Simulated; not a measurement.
# EuIrAl4Si2Se, a composed functional: a self-consistent calculation at fixed positions

Program: an electronic-structure code (development build), plane waves with its own PAW datasets. The cell is a crystal's, with a point defect. It was generated, and needn't be a real material.

## Input

Lengths are in Å, energies in eV and positions fractional. Keys for the starting density, mixing and convergence are left out.

```yaml
crystal:
  lattice:
    - [4.397749, -0.034235, 0.008896]
    - [-0.034235, 4.373013, 0.023213]
    - [0.01754, 0.045767, 8.571391]
  atoms:
    - { symbol: Eu, position: [0.999142, 0.992061, 0.500851] }
    - { symbol: Ir, position: [0.990137, 0.997065, 0.00181] }
    - { symbol: Al, position: [0.004648, 0.503975, 0.165541] }
    - { symbol: Al, position: [0.49344, 0.99966, 0.168613] }
    - { symbol: Al, position: [0.001463, 0.495905, 0.836039] }
    - { symbol: Al, position: [0.498041, 0.997725, 0.834068] }
    - { symbol: Si, position: [0.500746, 0.497594, 0.361732] }
    - { symbol: Si, position: [0.503738, 0.502512, 0.637099] }
    - { symbol: Se, position: [0.533876, 0.541614, 0.972335] }
kpoints:
  mp_grid: { grid: [4, 4, 2], shift: [0.5, 0.0, 0.0] }
magnetization:
  spin_polarized: false
scf:
  occupations: { method: fermi_dirac }
  lower_state_search: "off"
hamiltonian:
  pseudopotentials: { kind: paw }
  xc:
    exchange: { pbe: { weight: 1.0, kappa: 0.946, mu: 0.179 } }
    correlation: pbesol
basis:
  ecutwfc: 420
```

## Result

- Free energy: -29475.1455 eV per cell, -3275.0162 eV per atom (its zero depends on the PAW datasets)
- Energy extrapolated to zero smearing: -29474.6909 eV per cell
- Valence electrons: 70
- k-points at the start of the run: 16
- Spin: not polarised

Electrons near each atom are the smooth valence density's integral over a sphere (radii in Å: Eu 1.40, Ir 1.40, Al 1.40, Si 1.40, Se 1.40). The spheres may overlap, only waves up to 11 Å⁻¹ are summed, and the values aren't ionic charges.

| Atom | Electrons |
|---|---|
| Eu 1 | 14.70 |
| Ir 2 | 16.23 |
| Al 3 | 2.17 |
| Al 4 | 2.16 |
| Al 5 | 2.34 |
| Al 6 | 2.35 |
| Si 7 | 3.35 |
| Si 8 | 3.34 |
| Se 9 | 15.47 |

Long-wave Fourier components of the smooth valence density, as its integral over the cell times exp(-iG·r), in electrons:

| h k l | d, Å | Re | Im |
|---|---|---|---|
| 0 0 1 | 8.571 | 15.7 | 2.48 |
| 1 0 0 | 4.397 | 8.40 | 3.58 |
| 0 1 0 | 4.372 | 8.54 | 4.27 |
| 0 0 2 | 4.285 | 34.3 | 4.01 |
| 1 0 1 | 3.919 | -9.39 | 1.03 |
| 0 1 1 | 3.912 | -9.34 | 0.65 |
| 1 0 -1 | 3.906 | -8.33 | 5.38 |
| 0 1 -1 | 3.878 | -8.18 | 4.96 |
| 1 -1 0 | 3.125 | 31.5 | 0.53 |
| 0 1 2 | 3.077 | 9.45 | -0.65 |
| 1 1 0 | 3.077 | 30.0 | -3.78 |
| 1 0 2 | 3.075 | 9.52 | -1.17 |
| 1 0 -2 | 3.063 | 11.0 | 6.91 |
| 0 1 -2 | 3.044 | 11.1 | 7.29 |

This state isn't known to be the ground state.
